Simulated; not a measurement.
# NiV2Se4, PBE: a self-consistent calculation at fixed positions

Program: an electronic-structure code (development build), plane waves with its own PAW datasets. The cell is strained, with displaced atoms. It was generated, and needn't be a real material.

## Input

Lengths are in Å, energies in eV and positions fractional. Keys for the starting density, mixing and convergence are left out.

```yaml
crystal:
  lattice:
    - [0.012431, 3.439629, 0.010417]
    - [6.454125, -1.696415, -0.018412]
    - [2.776558, -0.0066, -5.479815]
  atoms:
    - { symbol: Ni, position: [0.038178, 0.990708, 0.009119] }
    - { symbol: V, position: [0.727574, 0.482009, 0.296939] }
    - { symbol: V, position: [0.28841, 0.534593, 0.734706] }
    - { symbol: Se, position: [0.642775, 0.272437, 0.044483] }
    - { symbol: Se, position: [0.392182, 0.725801, 0.979191] }
    - { symbol: Se, position: [0.124108, 0.221948, 0.541623] }
    - { symbol: Se, position: [0.888869, 0.778128, 0.436663] }
kpoints:
  mp_grid: { grid: [5, 3, 4], shift: [0.5, 0.0, 0.0] }
magnetization:
  spin_polarized: false
scf:
  occupations: { method: fermi_dirac, width: 0.0755 }
  lower_state_search: "off"
hamiltonian:
  pseudopotentials: { kind: paw }
  xc: pbe
basis:
  ecutwfc: 420
```

## Result

- Free energy: -33544.2277 eV per cell, -4792.0325 eV per atom (its zero depends on the PAW datasets)
- Energy extrapolated to zero smearing: -33544.1536 eV per cell
- Valence electrons: 108
- k-points at the start of the run: 31
- Spin: not polarised

Electrons near each atom are the smooth valence density's integral over a sphere (radii in Å: Ni 1.38, V 1.40, Se 1.40). The spheres may overlap, only waves up to 11 Å⁻¹ are summed, and the values aren't ionic charges.

| Atom | Electrons |
|---|---|
| Ni 1 | 17.66 |
| V 2 | 12.52 |
| V 3 | 12.34 |
| Se 4 | 15.18 |
| Se 5 | 15.30 |
| Se 6 | 15.17 |
| Se 7 | 15.26 |

Long-wave Fourier components of the smooth valence density, as its integral over the cell times exp(-iG·r), in electrons:

| h k l | d, Å | Re | Im |
|---|---|---|---|
| 0 1 0 | 5.757 | -4.89 | 2.09 |
| 0 0 1 | 5.474 | 12.9 | -4.35 |
| 0 1 1 | 5.365 | 11.6 | 0.87 |
| 1 0 0 | 3.304 | 11.2 | -2.09 |
| 0 1 -1 | 3.291 | 10.5 | 2.80 |
| 1 -1 0 | 3.287 | 18.5 | -3.36 |
| 0 2 1 | 3.220 | 19.1 | 3.14 |
| 0 1 2 | 3.071 | 8.00 | -4.67 |
| 1 -1 -1 | 3.003 | 8.27 | 0.12 |
| 1 0 1 | 2.998 | 7.33 | -4.59 |
| 0 2 0 | 2.878 | -11.7 | -0.23 |
| 0 0 2 | 2.737 | 33.4 | 0.81 |
| 1 0 -1 | 2.685 | -36.6 | -0.46 |
| 0 2 2 | 2.682 | -35.8 | 4.10 |

This state isn't known to be the ground state.
